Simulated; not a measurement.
# O8Ni2Mn4, PBE +U: a self-consistent calculation at fixed positions

Program: an electronic-structure code (development build), plane waves with its own PAW datasets. The cell is strained, with displaced atoms. It was generated, and needn't be a real material.

## Input

Lengths are in Å, energies in eV and positions fractional. Keys for the starting density, mixing and convergence are left out.

```yaml
crystal:
  lattice:
    - [0.102982, 4.303257, 4.346286]
    - [4.245789, 0.087436, 4.361832]
    - [4.138899, 4.211914, 0.194326]
  atoms:
    - { symbol: O, position: [0.386364, 0.378319, 0.380722] }
    - { symbol: O, position: [0.398837, 0.870175, 0.865355] }
    - { symbol: O, position: [0.393692, 0.384703, 0.848152] }
    - { symbol: O, position: [0.8646, 0.407143, 0.864493] }
    - { symbol: O, position: [0.830482, 0.390379, 0.389263] }
    - { symbol: O, position: [0.867632, 0.863943, 0.860882] }
    - { symbol: O, position: [0.38694, 0.844573, 0.384184] }
    - { symbol: O, position: [0.869444, 0.852924, 0.413209] }
    - { symbol: Ni, position: [0.000848, 0.002793, 0.003806] }
    - { symbol: Ni, position: [0.251867, 0.256464, 0.244448] }
    - { symbol: Mn, position: [0.62911, 0.621246, 0.622461] }
    - { symbol: Mn, position: [0.120933, 0.638733, 0.615198] }
    - { symbol: Mn, position: [0.616909, 0.618832, 0.14013] }
    - { symbol: Mn, position: [0.615994, 0.132553, 0.626303] }
kpoints:
  mp_grid: { grid: [4, 4, 4], shift: [0.5, 0.0, 0.5] }
magnetization:
  spin_polarized: true
scf:
  occupations: { method: fermi_dirac }
hamiltonian:
  pseudopotentials: { kind: paw }
  xc: pbe
  hubbard:
    projectors: all-electron-ortho-atomic
    sites:
      - { species: Mn, l: d, u_eff: 1.82 }
      - { species: Ni, l: d, u_eff: 1.68 }
basis:
  ecutwfc: 420
```

## Result

- Free energy: -31808.2410 eV per cell, -2272.0172 eV per atom (its zero depends on the PAW datasets)
- Energy extrapolated to zero smearing: -31808.1446 eV per cell
- Valence electrons: 144
- k-points at the start of the run: 32
- Spin: collinear
- Total spin moment of the cell: about 12.0 μB

Electrons near each atom are the smooth valence density's integral over a sphere (radii in Å: O 0.95, Ni 1.38, Mn 1.40). The spheres may overlap, only waves up to 11 Å⁻¹ are summed, and the values aren't ionic charges. The spin moments are the program's own, from other spheres that don't overlap.

| Atom | Electrons | Spin moment, μB |
|---|---|---|
| O 1 | 5.70 | -0.06 |
| O 2 | 5.68 | -0.11 |
| O 3 | 5.72 | -0.10 |
| O 4 | 5.69 | -0.10 |
| O 5 | 5.73 | -0.06 |
| O 6 | 5.67 | -0.07 |
| O 7 | 5.71 | -0.06 |
| O 8 | 5.73 | -0.08 |
| Ni 9 | 17.74 | -1.40 |
| Ni 10 | 17.78 | -1.35 |
| Mn 11 | 14.94 | 3.35 |
| Mn 12 | 14.95 | 3.30 |
| Mn 13 | 15.01 | 3.28 |
| Mn 14 | 14.90 | 3.38 |

Long-wave Fourier components of the smooth valence density, as its integral over the cell times exp(-iG·r), in electrons:

| h k l | d, Å | Re | Im |
|---|---|---|---|
| 1 1 1 | 4.999 | -4.49 | -5.28 |
| 0 1 0 | 4.866 | -5.91 | 4.56 |
| 1 0 0 | 4.838 | -5.91 | 4.49 |
| 0 0 1 | 4.703 | -5.83 | 3.26 |
| 1 1 0 | 4.250 | 1.81 | 0.46 |
| 1 0 1 | 4.211 | -0.47 | -0.80 |
| 0 1 1 | 4.137 | 1.48 | -0.62 |
| 2 1 1 | 3.057 | 27.7 | -1.96 |
| 1 2 1 | 3.041 | 27.5 | -2.70 |
| 1 -1 0 | 2.955 | 27.5 | -3.92 |
| 1 1 2 | 2.947 | 27.2 | 0.66 |
| 0 1 -1 | 2.930 | 27.4 | -4.03 |
| 1 0 -1 | 2.893 | 27.4 | -2.29 |
| 2 2 1 | 2.621 | 22.6 | -25.8 |

This state isn't known to be the ground state.
